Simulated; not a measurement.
# SrAu5, PBEsol: a self-consistent calculation at fixed positions

Program: an electronic-structure code (development build), plane waves with its own PAW datasets. The cell is a slab in vacuum. It was generated, and needn't be a real material.

## Input

Lengths are in Å, energies in eV and positions fractional. Keys for the starting density, mixing and convergence are left out.

```yaml
crystal:
  lattice:
    - [4.549151, 0.0, 0.0]
    - [-0.05157, -5.597554, 0.0]
    - [0.0, 0.0, 20.09191495]
  atoms:
    - { symbol: Sr, position: [0.065093, 0.073651, 0.42305574] }
    - { symbol: Au, position: [0.021874, 0.525055, 0.49964874] }
    - { symbol: Au, position: [0.062962, 0.104602, 0.57694426] }
    - { symbol: Au, position: [0.547289, 0.82592, 0.53902563] }
    - { symbol: Au, position: [0.48818, 0.37003, 0.53167913] }
    - { symbol: Au, position: [0.455062, 0.597566, 0.43256436] }
kpoints:
  mp_grid: { grid: [4, 3, 1], shift: [0.0, 0.5, 0.0] }
magnetization:
  spin_polarized: false
scf:
  occupations: { method: gaussian, width: 0.022 }
  lower_state_search: "off"
hamiltonian:
  pseudopotentials: { kind: paw }
  xc: pbesol
efield:
  axis: 3
  dipole_correction: true
basis:
  ecutwfc: 420
```

## Result

- Free energy: -68524.6575 eV per cell, -11420.7762 eV per atom (its zero depends on the PAW datasets)
- Energy extrapolated to zero smearing: -68524.6575 eV per cell
- Valence electrons: 105
- k-points at the start of the run: 7
- Spin: not polarised

Electrons near each atom are the smooth valence density's integral over a sphere (radii in Å: Sr 1.40, Au 1.40). The spheres may overlap, only waves up to 11 Å⁻¹ are summed, and the values aren't ionic charges.

| Atom | Electrons |
|---|---|
| Sr 1 | 7.99 |
| Au 2 | 18.20 |
| Au 3 | 17.78 |
| Au 4 | 17.92 |
| Au 5 | 18.30 |
| Au 6 | 18.20 |

Long-wave Fourier components of the smooth valence density, as the integral over the cell of the density times exp(-iG·r), in electrons:

| h k l | d, Å | Re | Im |
|---|---|---|---|
| 0 0 1 | 20.092 | -97.8 | 4.76 |
| 0 0 2 | 10.046 | 78.3 | -9.37 |
| 0 0 3 | 6.697 | -52.1 | 13.5 |
| 0 1 0 | 5.598 | -13.7 | 1.38 |
| 0 1 1 | 5.392 | 20.4 | 6.32 |
| 0 1 -1 | 5.392 | 8.74 | -9.94 |
| 0 0 4 | 5.023 | 25.6 | -16.6 |
| 0 1 2 | 4.890 | -26.8 | -11.2 |
| 0 1 -2 | 4.890 | -6.69 | 17.0 |
| 1 0 0 | 4.549 | -9.21 | -11.6 |
| 1 0 1 | 4.437 | 8.23 | 13.4 |
| 1 0 -1 | 4.437 | 10.5 | 7.01 |
| 0 1 3 | 4.295 | 30.8 | 12.5 |
| 0 1 -3 | 4.295 | 7.59 | -20.6 |

This state isn't known to be the ground state.
